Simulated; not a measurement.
# Tl2Sb2Ca, r2SCANh: a self-consistent calculation at fixed positions

Program: an electronic-structure code (development build), plane waves with its own PAW datasets. The cell is a known structure type with other elements put in, then strained and with its atoms displaced. It was generated, and needn't be a real material.

## Input

Lengths are in Å, energies in eV and positions fractional. Keys for the starting density, mixing and convergence are left out.

```yaml
crystal:
  lattice:
    - [2.403201, 4.163802, 0.000801]
    - [-2.403258, 4.163835, 0.000641]
    - [0.000261, 0.001361, 7.854852]
  atoms:
    - { symbol: Tl, position: [0.335716, 0.36753, 0.649658] }
    - { symbol: Tl, position: [0.660073, 0.705084, 0.372145] }
    - { symbol: Sb, position: [0.327477, 0.406206, 0.234529] }
    - { symbol: Sb, position: [0.693506, 0.655015, 0.791377] }
    - { symbol: Ca, position: [0.996128, 0.952779, 0.011265] }
kpoints:
  mp_grid: { grid: [3, 3, 1], shift: [0, 0, 0] }
magnetization:
  spin_polarized: false
scf:
  occupations: { method: fermi_dirac }
hamiltonian:
  pseudopotentials: { kind: paw }
  xc: r2scanh
basis:
  ecutwfc: 500
```

## Result

The hybrid ran on the mesh above. Its free energy and density were then corrected to a 4×4×3 mesh, by adding the change that an r2SCAN run showed between the two meshes.

- Free energy: -37736.0552 eV per cell, -7547.2110 eV per atom (its zero depends on the PAW datasets)
- Valence electrons: 66
- k-points at the start of the run: 5
- Spin: not polarised

Electrons near each atom are the smooth valence density's integral over a sphere (radii in Å: Tl 1.40, Sb 1.40, Ca 1.40). The spheres may overlap, only waves up to 11 Å⁻¹ are summed, and the values aren't ionic charges.

| Atom | Electrons |
|---|---|
| Tl 1 | 11.31 |
| Tl 2 | 11.32 |
| Sb 3 | 13.18 |
| Sb 4 | 13.17 |
| Ca 5 | 8.39 |

Long-wave Fourier components of the smooth valence density, as its integral over the cell times exp(-iG·r), in electrons:

| h k l | d, Å | Re | Im |
|---|---|---|---|
| 0 0 1 | 7.855 | -1.29 | 0.01 |
| 1 1 0 | 4.164 | -9.74 | 6.15 |
| 0 1 0 | 4.163 | -17.6 | 7.10 |
| 1 0 0 | 4.163 | -11.7 | 0.66 |
| 0 0 2 | 3.927 | -16.2 | 2.73 |
| 1 1 1 | 3.679 | 17.3 | -2.66 |
| 1 0 1 | 3.679 | 3.02 | 1.74 |
| 0 1 1 | 3.678 | 5.62 | 1.29 |
| 1 1 -1 | 3.678 | 2.10 | 3.70 |
| 0 1 -1 | 3.678 | 11.8 | 1.97 |
| 1 0 -1 | 3.678 | 18.3 | 0.45 |
| 1 1 2 | 2.857 | 27.1 | -7.95 |
| 1 0 2 | 2.857 | -3.48 | 0.36 |
| 0 1 2 | 2.857 | 2.39 | 2.04 |

This state isn't known to be the ground state.
